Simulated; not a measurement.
# PdI2Cs2Br4, a composed functional: a self-consistent calculation at fixed positions

Program: an electronic-structure code (development build), plane waves with its own PAW datasets. The cell is a slab in vacuum. It was generated, and needn't be a real material.

## Input

Lengths are in Å, energies in eV and positions fractional. Keys for the starting density, mixing and convergence are left out.

```yaml
crystal:
  lattice:
    - [7.60832, 0.0, 0.0]
    - [-1.944511, 7.381826, 0.0]
    - [0.0, 0.0, 17.68943]
  atoms:
    - { symbol: Pd, position: [0.889447, 0.901588, 0.067447] }
    - { symbol: I, position: [0.241363, 0.256375, 0.07375] }
    - { symbol: I, position: [0.574908, 0.562699, 0.070608] }
    - { symbol: Cs, position: [0.415901, 0.919969, 0.248095] }
    - { symbol: Cs, position: [0.903035, 0.405686, 0.245545] }
    - { symbol: Br, position: [0.902599, 0.909837, 0.216717] }
    - { symbol: Br, position: [0.099025, 0.691548, 0.072685] }
    - { symbol: Br, position: [0.400828, 0.395158, 0.281633] }
    - { symbol: Br, position: [0.717654, 0.115396, 0.07253] }
kpoints:
  mp_grid: { grid: [3, 3, 1], shift: [0.0, 0.0, 0.0] }
magnetization:
  spin_polarized: false
scf:
  occupations: { method: fermi_dirac }
  lower_state_search: "off"
hamiltonian:
  pseudopotentials: { kind: paw }
  xc: { exchange: { slater: 0.7, rpbe: 0.3 }, correlation: pbesol }
basis:
  ecutwfc: 420
```

## Result

- Free energy: -43462.3770 eV per cell, -4829.1530 eV per atom (its zero depends on the PAW datasets)
- Energy extrapolated to zero smearing: -43462.2703 eV per cell
- Valence electrons: 98
- k-points at the start of the run: 5
- Spin: not polarised

Electrons near each atom are the smooth valence density's integral over a sphere (radii in Å: Pd 1.40, I 1.40, Cs 1.40, Br 1.40). The spheres may overlap, only waves up to 11 Å⁻¹ are summed, and the values aren't ionic charges.

| Atom | Electrons |
|---|---|
| Pd 1 | 17.10 |
| I 2 | 14.92 |
| I 3 | 14.92 |
| Cs 4 | 6.66 |
| Cs 5 | 6.66 |
| Br 6 | 5.96 |
| Br 7 | 5.97 |
| Br 8 | 5.99 |
| Br 9 | 6.07 |

Long-wave Fourier components of the smooth valence density, as its integral over the cell times exp(-iG·r), in electrons:

| h k l | d, Å | Re | Im |
|---|---|---|---|
| 0 0 1 | 17.689 | 59.0 | -58.6 |
| 0 0 2 | 8.845 | 11.4 | -48.5 |
| 0 1 0 | 7.382 | 1.45 | 0.61 |
| 1 0 0 | 7.357 | 3.08 | 4.87 |
| 0 1 1 | 6.812 | 2.21 | 2.49 |
| 0 1 -1 | 6.812 | 3.73 | 3.84 |
| 1 0 1 | 6.793 | 7.18 | 4.89 |
| 1 0 -1 | 6.793 | 3.54 | 6.70 |
| 1 -1 0 | 6.036 | 34.3 | 1.50 |
| 0 0 3 | 5.896 | 12.0 | -32.2 |
| 1 -1 1 | 5.713 | 32.0 | -11.9 |
| 1 -1 -1 | 5.713 | 30.9 | 15.2 |
| 0 1 2 | 5.667 | 3.88 | -1.30 |
| 0 1 -2 | 5.667 | -2.71 | 6.80 |

This state isn't known to be the ground state.
